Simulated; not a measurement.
# Sb2Te4In2, LDA +U: a self-consistent calculation at fixed positions

Program: an electronic-structure code (development build), plane waves with its own PAW datasets. The cell is a known structure type with other elements put in, then strained and with its atoms displaced. It was generated, and needn't be a real material.

## Input

Lengths are in Å, energies in eV and positions fractional. Keys for the starting density, mixing and convergence are left out.

```yaml
crystal:
  lattice:
    - [-4.051872, 4.050758, 3.463035]
    - [4.051965, -4.038526, 3.448714]
    - [4.063761, 4.050415, -3.448604]
  atoms:
    - { symbol: Sb, position: [0.24558, 0.246022, 0.030725] }
    - { symbol: Sb, position: [0.738129, 0.734337, 0.983763] }
    - { symbol: Te, position: [0.698378, 0.191843, 0.878513] }
    - { symbol: Te, position: [0.184855, 0.320172, 0.492186] }
    - { symbol: Te, position: [0.322492, 0.8185, 0.167318] }
    - { symbol: Te, position: [0.829081, 0.683516, 0.517343] }
    - { symbol: In, position: [0.746657, 0.248963, 0.492591] }
    - { symbol: In, position: [0.240327, 0.748733, 0.498948] }
kpoints:
  mp_grid: { grid: [4, 4, 3], shift: [0.0, 0.5, 0.0] }
magnetization:
  spin_polarized: false
scf:
  occupations: { method: fermi_dirac }
  lower_state_search: "off"
hamiltonian:
  pseudopotentials: { kind: paw }
  xc: lda
  hubbard:
    projectors: all-electron-ortho-atomic
    sites: [{ species: In, l: d, u_eff: 5.74 }]
basis:
  ecutwfc: 420
```

## Result

- Free energy: -50893.6823 eV per cell, -6361.7103 eV per atom (its zero depends on the PAW datasets)
- Energy extrapolated to zero smearing: -50893.6064 eV per cell
- Valence electrons: 120
- k-points at the start of the run: 24
- Spin: not polarised

Electrons near each atom are the smooth valence density's integral over a sphere (radii in Å: Sb 1.40, Te 1.40, In 1.40). The spheres may overlap, only waves up to 11 Å⁻¹ are summed, and the values aren't ionic charges.

| Atom | Electrons |
|---|---|
| Sb 1 | 12.88 |
| Sb 2 | 12.88 |
| Te 3 | 14.10 |
| Te 4 | 14.15 |
| Te 5 | 14.24 |
| Te 6 | 14.19 |
| In 7 | 11.69 |
| In 8 | 11.74 |

Eigenvalues of the Hubbard occupation matrices (for one spin):

- In 7 4d: 1.00 1.00 1.00 1.00 1.00
- In 8 4d: 1.00 1.00 1.00 1.00 1.00

Long-wave Fourier components of the smooth valence density, as its integral over the cell times exp(-iG·r), in electrons:

| h k l | d, Å | Re | Im |
|---|---|---|---|
| 0 0 1 | 5.742 | -7.24 | -3.28 |
| 1 -1 0 | 5.725 | -6.35 | -0.65 |
| 1 0 0 | 5.267 | 1.37 | 0.15 |
| 0 1 0 | 5.262 | -1.66 | -0.25 |
| 1 0 -1 | 5.262 | 5.53 | 1.43 |
| 0 1 -1 | 5.249 | 3.17 | -0.91 |
| 1 -1 -1 | 4.058 | 9.86 | -0.65 |
| 1 -1 1 | 4.051 | 12.6 | 3.27 |
| 1 1 -1 | 3.456 | 5.76 | -3.02 |
| 0 1 1 | 3.217 | 22.1 | -3.73 |
| 1 0 1 | 3.217 | -32.0 | 4.72 |
| 1 0 -2 | 3.213 | 30.9 | 5.12 |
| 2 -1 -1 | 3.212 | -25.4 | 0.69 |
| 2 -1 0 | 3.211 | 25.9 | -2.25 |

This state isn't known to be the ground state.
